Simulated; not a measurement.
# Pd3Sc, a composed functional: a self-consistent calculation at fixed positions

Program: an electronic-structure code (development build), plane waves with its own PAW datasets. The cell matches entry 1523652 of the Crystallography Open Database, at 0.997 times its volume per atom.

## Input

Lengths are in Å, energies in eV and positions fractional. Keys for the starting density, mixing and convergence are left out.

```yaml
crystal:
  lattice:
    - [3.97838434, 0.0, 0.0]
    - [0.0, 3.97838434, 0.0]
    - [0.0, 0.0, 3.97838434]
  atoms:
    - { symbol: Pd, position: [0.0, 0.5, 0.5], spin: 1.0 }
    - { symbol: Pd, position: [0.5, 0.0, 0.5], spin: -1.0 }
    - { symbol: Pd, position: [0.5, 0.5, 0.0], spin: 1.0 }
    - { symbol: Sc, position: [0.0, 0.0, 0.0] }
kpoints:
  mp_grid: { grid: [3, 3, 3], shift: [0, 0, 0] }
magnetization:
  spin_polarized: true
scf:
  occupations: { method: fermi_dirac }
hamiltonian:
  pseudopotentials: { kind: paw }
  xc: { exchange: pbe, correlation: pbe, exx: { coeff: 0.356 } }
basis:
  ecutwfc: 420
```

## Result

The hybrid ran on the mesh above. Its free energy and density were then corrected to a 5×5×5 mesh, by adding the change that a PBE run showed between the two meshes.

- Free energy: -23067.0790 eV per cell, -5766.7698 eV per atom (its zero depends on the PAW datasets)
- Valence electrons: 65
- k-points at the start of the run: 6
- Spin: collinear
- Total spin moment of the cell: about 0.3 μB

Electrons near each atom are the smooth valence density's integral over a sphere (radii in Å: Pd 1.40, Sc 1.40). The spheres may overlap, only waves up to 11 Å⁻¹ are summed, and the values aren't ionic charges. The spin moments are the program's own, from other spheres that don't overlap.

| Atom | Electrons | Spin moment, μB |
|---|---|---|
| Pd 1 | 17.48 | 0.03 |
| Pd 2 | 17.48 | 0.04 |
| Pd 3 | 17.48 | 0.03 |
| Sc 4 | 9.51 | 0.08 |

Long-wave Fourier components of the smooth valence density, as its integral over the cell times exp(-iG·r), in electrons:

| h k l | d, Å | Re | Im |
|---|---|---|---|
| 0 0 1 | 3.978 | -6.40 | 0.00 |
| 0 1 0 | 3.978 | -6.41 | 0.00 |
| 1 0 0 | 3.978 | -6.40 | 0.00 |
| 0 1 1 | 2.813 | -5.25 | 0.00 |
| 0 1 -1 | 2.813 | -5.25 | 0.00 |
| 1 0 1 | 2.813 | -5.23 | 0.00 |
| 1 0 -1 | 2.813 | -5.23 | 0.00 |
| 1 1 0 | 2.813 | -5.25 | 0.00 |
| 1 -1 0 | 2.813 | -5.25 | 0.00 |
| 1 1 1 | 2.297 | 31.6 | 0.00 |
| 1 1 -1 | 2.297 | 31.6 | 0.00 |
| 1 -1 1 | 2.297 | 31.6 | 0.00 |
| 1 -1 -1 | 2.297 | 31.6 | 0.00 |
| 0 0 2 | 1.989 | 26.0 | 0.00 |

This state isn't known to be the ground state.
